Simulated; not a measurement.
# Cr4Ge4, r2SCAN: a self-consistent calculation at fixed positions

Program: an electronic-structure code (development build), plane waves with its own PAW datasets. The cell is a known structure type with other elements put in, at an estimated volume. It was generated, and needn't be a real material.

## Input

Lengths are in Å, energies in eV and positions fractional. Keys for the starting density, mixing and convergence are left out.

```yaml
crystal:
  lattice:
    - [4.736839, 0.0, 0.0]
    - [0.0, 4.736839, 0.0]
    - [0.0, 0.0, 4.736839]
  atoms:
    - { symbol: Cr, position: [0.136, 0.136, 0.136] }
    - { symbol: Cr, position: [0.364, 0.864, 0.636] }
    - { symbol: Cr, position: [0.636, 0.364, 0.864] }
    - { symbol: Cr, position: [0.864, 0.636, 0.364] }
    - { symbol: Ge, position: [0.846, 0.846, 0.846] }
    - { symbol: Ge, position: [0.654, 0.154, 0.346] }
    - { symbol: Ge, position: [0.346, 0.654, 0.154] }
    - { symbol: Ge, position: [0.154, 0.346, 0.654] }
kpoints:
  mp_grid: { grid: [4, 4, 4], shift: [0.0, 0.0, 0.0] }
magnetization:
  spin_polarized: false
scf:
  occupations: { method: gaussian, width: 0.022 }
  lower_state_search: "off"
hamiltonian:
  pseudopotentials: { kind: paw }
  xc: r2scan
basis:
  ecutwfc: 500
```

## Result

- Free energy: -30740.7175 eV per cell, -3842.5897 eV per atom (its zero depends on the PAW datasets)
- Energy extrapolated to zero smearing: -30740.7154 eV per cell
- Valence electrons: 112
- k-points at the start of the run: 11
- Spin: not polarised

Electrons near each atom are the smooth valence density's integral over a sphere (radii in Å: Cr 1.40, Ge 1.40). The spheres may overlap, only waves up to 11 Å⁻¹ are summed, and the values aren't ionic charges.

| Atom | Electrons |
|---|---|
| Cr 1 | 13.77 |
| Cr 2 | 13.77 |
| Cr 3 | 13.77 |
| Cr 4 | 13.77 |
| Ge 5 | 13.37 |
| Ge 6 | 13.37 |
| Ge 7 | 13.37 |
| Ge 8 | 13.37 |

Long-wave Fourier components of the smooth valence density, as its integral over the cell times exp(-iG·r), in electrons:

| h k l | d, Å | Re | Im |
|---|---|---|---|
| 0 1 1 | 3.349 | 0.00 | -0.80 |
| 0 1 -1 | 3.349 | 0.00 | -0.80 |
| 1 0 1 | 3.349 | 0.00 | -0.80 |
| 1 0 -1 | 3.349 | 0.00 | 0.80 |
| 1 1 0 | 3.349 | 0.00 | -0.80 |
| 1 -1 0 | 3.349 | 0.00 | -0.80 |
| 1 1 1 | 2.735 | 16.7 | -5.38 |
| 1 1 -1 | 2.735 | 16.7 | 5.38 |
| 1 -1 1 | 2.735 | 16.7 | 5.38 |
| 1 -1 -1 | 2.735 | 16.7 | -5.38 |
| 0 0 2 | 2.368 | -16.0 | 0.00 |
| 0 2 0 | 2.368 | -16.0 | 0.00 |
| 2 0 0 | 2.368 | -16.0 | 0.00 |
| 0 1 2 | 2.118 | 0.00 | -1.85 |

This state isn't known to be the ground state.
